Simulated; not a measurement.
# Na2Ge2Al2CdS2Br2, r2SCAN: a self-consistent calculation at fixed positions

Program: an electronic-structure code (development build), plane waves with its own PAW datasets. The cell is a stack of two films. It was generated, and needn't be a real material.

## Input

Lengths are in Å, energies in eV and positions fractional. Keys for the starting density, mixing and convergence are left out.

```yaml
crystal:
  lattice:
    - [4.211655, 0.028868, 0.032406]
    - [0.046732, 6.881067, -0.071818]
    - [0.084336, -0.115458, 10.745926]
  atoms:
    - { symbol: Na, position: [0.801924, 0.10393, 0.29109] }
    - { symbol: Na, position: [0.300278, 0.874078, 0.098056] }
    - { symbol: Ge, position: [0.782012, 0.712157, 0.294592] }
    - { symbol: Ge, position: [0.291213, 0.28327, 0.097364] }
    - { symbol: Al, position: [0.293742, 0.49205, 0.288926] }
    - { symbol: Al, position: [0.803521, 0.488336, 0.094346] }
    - { symbol: Cd, position: [0.383477, 0.431417, 0.710453] }
    - { symbol: S, position: [0.386108, 0.701481, 0.568074] }
    - { symbol: S, position: [0.396666, 0.18839, 0.84951] }
    - { symbol: Br, position: [0.890397, 0.666467, 0.839212] }
    - { symbol: Br, position: [0.895002, 0.211799, 0.581696] }
kpoints:
  mp_grid: { grid: [4, 3, 2], shift: [0.0, 0.5, 0.0] }
magnetization:
  spin_polarized: false
scf:
  occupations: { method: fermi_dirac, width: 0.0159 }
  lower_state_search: "off"
hamiltonian:
  pseudopotentials: { kind: paw }
  xc: r2scan
basis:
  ecutwfc: 500
```

## Result

- Free energy: -28329.2611 eV per cell, -2575.3874 eV per atom (its zero depends on the PAW datasets)
- Energy extrapolated to zero smearing: -28329.2569 eV per cell
- Valence electrons: 98
- k-points at the start of the run: 14
- Spin: not polarised

Electrons near each atom are the smooth valence density's integral over a sphere (radii in Å: Na 1.40, Ge 1.40, Al 1.40, Cd 1.40, S 1.32, Br 1.40). The spheres may overlap, only waves up to 11 Å⁻¹ are summed, and the values aren't ionic charges.

| Atom | Electrons |
|---|---|
| Na 1 | 8.27 |
| Na 2 | 8.22 |
| Ge 3 | 12.85 |
| Ge 4 | 12.98 |
| Al 5 | 1.93 |
| Al 6 | 1.95 |
| Cd 7 | 18.81 |
| S 8 | 4.98 |
| S 9 | 5.13 |
| Br 10 | 6.00 |
| Br 11 | 6.03 |

Long-wave Fourier components of the smooth valence density, as its integral over the cell times exp(-iG·r), in electrons:

| h k l | d, Å | Re | Im |
|---|---|---|---|
| 0 0 1 | 10.743 | 4.81 | -3.50 |
| 0 1 0 | 6.879 | -15.3 | -7.59 |
| 0 1 -1 | 5.850 | -6.31 | 13.1 |
| 0 1 1 | 5.738 | 14.7 | -23.8 |
| 0 0 2 | 5.372 | -24.4 | -16.5 |
| 0 1 -2 | 4.278 | 25.3 | -7.75 |
| 1 0 0 | 4.211 | -11.3 | -9.85 |
| 0 1 2 | 4.191 | -1.58 | 3.74 |
| 1 0 1 | 3.942 | 13.3 | -27.2 |
| 1 0 -1 | 3.900 | -18.4 | -3.80 |
| 1 1 0 | 3.614 | -5.64 | 14.6 |
| 0 0 3 | 3.581 | 9.85 | -7.16 |
| 1 -1 0 | 3.570 | 24.3 | 2.62 |
| 0 2 0 | 3.440 | -15.7 | 2.22 |

This state isn't known to be the ground state.
